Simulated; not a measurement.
# La12N20, r2SCAN: a self-consistent calculation at fixed positions

Program: an electronic-structure code (development build), plane waves with its own PAW datasets. The cell is a slab in vacuum. It was generated, and needn't be a real material.

## Input

Lengths are in Å, energies in eV and positions fractional. Keys for the starting density, mixing and convergence are left out.

```yaml
crystal:
  lattice:
    - [5.45394, 0.0, 0.0]
    - [0.312617, 10.519155, 0.0]
    - [0.0, 0.0, 19.520439]
  atoms:
    - { symbol: La, position: [0.693494, 0.245165, 0.169935] }
    - { symbol: La, position: [0.206103, 0.632083, 0.430714] }
    - { symbol: La, position: [0.945514, 0.737917, 0.16622] }
    - { symbol: La, position: [0.484284, 0.126711, 0.426327] }
    - { symbol: La, position: [0.414506, 0.939267, 0.084533] }
    - { symbol: La, position: [0.987681, 0.351059, 0.337099] }
    - { symbol: La, position: [0.476572, 0.531992, 0.251272] }
    - { symbol: La, position: [0.013459, 0.93156, 0.512095] }
    - { symbol: La, position: [0.213326, 0.430907, 0.070083] }
    - { symbol: La, position: [0.753531, 0.87071, 0.345243] }
    - { symbol: La, position: [0.212156, 0.0453, 0.268161] }
    - { symbol: La, position: [0.725349, 0.433208, 0.506412] }
    - { symbol: "N", position: [0.214162, 0.173134, 0.135615] }
    - { symbol: "N", position: [0.698746, 0.602647, 0.388618] }
    - { symbol: "N", position: [0.449003, 0.682811, 0.126991] }
    - { symbol: "N", position: [0.966765, 0.094876, 0.400541] }
    - { symbol: "N", position: [0.869327, 0.876186, 0.009893] }
    - { symbol: "N", position: [0.435721, 0.267684, 0.277117] }
    - { symbol: "N", position: [0.034045, 0.440465, 0.202946] }
    - { symbol: "N", position: [0.532135, 0.801754, 0.468514] }
    - { symbol: "N", position: [0.744387, 0.386334, 0.010984] }
    - { symbol: "N", position: [0.284875, 0.794419, 0.274283] }
    - { symbol: "N", position: [0.650853, 0.931365, 0.19422] }
    - { symbol: "N", position: [0.158466, 0.309207, 0.465896] }
    - { symbol: "N", position: [0.009379, 0.021762, 0.110405] }
    - { symbol: "N", position: [0.441083, 0.393084, 0.379338] }
    - { symbol: "N", position: [0.442246, 0.19447, 0.027197] }
    - { symbol: "N", position: [0.9851, 0.587783, 0.295086] }
    - { symbol: "N", position: [0.68809, 0.493462, 0.126552] }
    - { symbol: "N", position: [0.231367, 0.888677, 0.383186] }
    - { symbol: "N", position: [0.228221, 0.720105, 0.036368] }
    - { symbol: "N", position: [0.695621, 0.121014, 0.289572] }
kpoints:
  mp_grid: { grid: [4, 2, 1], shift: [0.0, 0.5, 0.0] }
magnetization:
  spin_polarized: false
scf:
  occupations: { method: fermi_dirac }
  lower_state_search: "off"
hamiltonian:
  pseudopotentials: { kind: paw }
  xc: r2scan
basis:
  ecutwfc: 500
```

## Result

- Free energy: -82848.5780 eV per cell, -2589.0181 eV per atom (its zero depends on the PAW datasets)
- Energy extrapolated to zero smearing: -82848.1389 eV per cell
- Valence electrons: 232
- k-points at the start of the run: 4
- Spin: not polarised

Electrons near each atom are the smooth valence density's integral over a sphere (radii in Å: La 1.40, N 1.02). The spheres may overlap, only waves up to 11 Å⁻¹ are summed, and the values aren't ionic charges.

| Atom | Electrons |
|---|---|
| La 1 | 8.09 |
| La 2 | 8.09 |
| La 3 | 8.04 |
| La 4 | 8.11 |
| La 5 | 8.14 |
| La 6 | 8.13 |
| La 7 | 8.06 |
| La 8 | 8.08 |
| La 9 | 7.97 |
| La 10 | 8.08 |
| La 11 | 8.12 |
| La 12 | 8.08 |
| N 13 | 4.42 |
| N 14 | 4.41 |
| N 15 | 4.39 |
| N 16 | 4.52 |
| N 17 | 4.16 |
| N 18 | 4.51 |
| N 19 | 4.46 |
| N 20 | 4.39 |
| N 21 | 4.20 |
| N 22 | 4.40 |
| N 23 | 4.49 |
| N 24 | 4.43 |
| N 25 | 4.38 |
| N 26 | 4.45 |
| N 27 | 4.23 |
| N 28 | 4.44 |
| N 29 | 4.38 |
| N 30 | 4.48 |
| N 31 | 4.27 |
| N 32 | 4.49 |

Long-wave Fourier components of the smooth valence density, as its integral over the cell times exp(-iG·r), in electrons:

| h k l | d, Å | Re | Im |
|---|---|---|---|
| 0 0 1 | 19.520 | -16.0 | -136 |
| 0 1 0 | 10.519 | 1.49 | -2.33 |
| 0 0 2 | 9.760 | 10.6 | 1.89 |
| 0 1 1 | 9.260 | -3.56 | -0.56 |
| 0 1 -1 | 9.260 | 1.80 | 0.20 |
| 0 1 2 | 7.155 | 3.13 | 3.72 |
| 0 1 -2 | 7.155 | -0.47 | 2.01 |
| 0 0 3 | 6.507 | -6.75 | -37.4 |
| 0 1 3 | 5.534 | 4.26 | -5.39 |
| 0 1 -3 | 5.534 | -1.09 | -0.10 |
| 1 0 0 | 5.452 | -1.70 | -5.87 |
| 0 2 0 | 5.260 | 8.83 | 16.9 |
| 1 0 1 | 5.251 | -10.2 | 0.15 |
| 1 0 -1 | 5.251 | -0.80 | -6.92 |

This state isn't known to be the ground state.
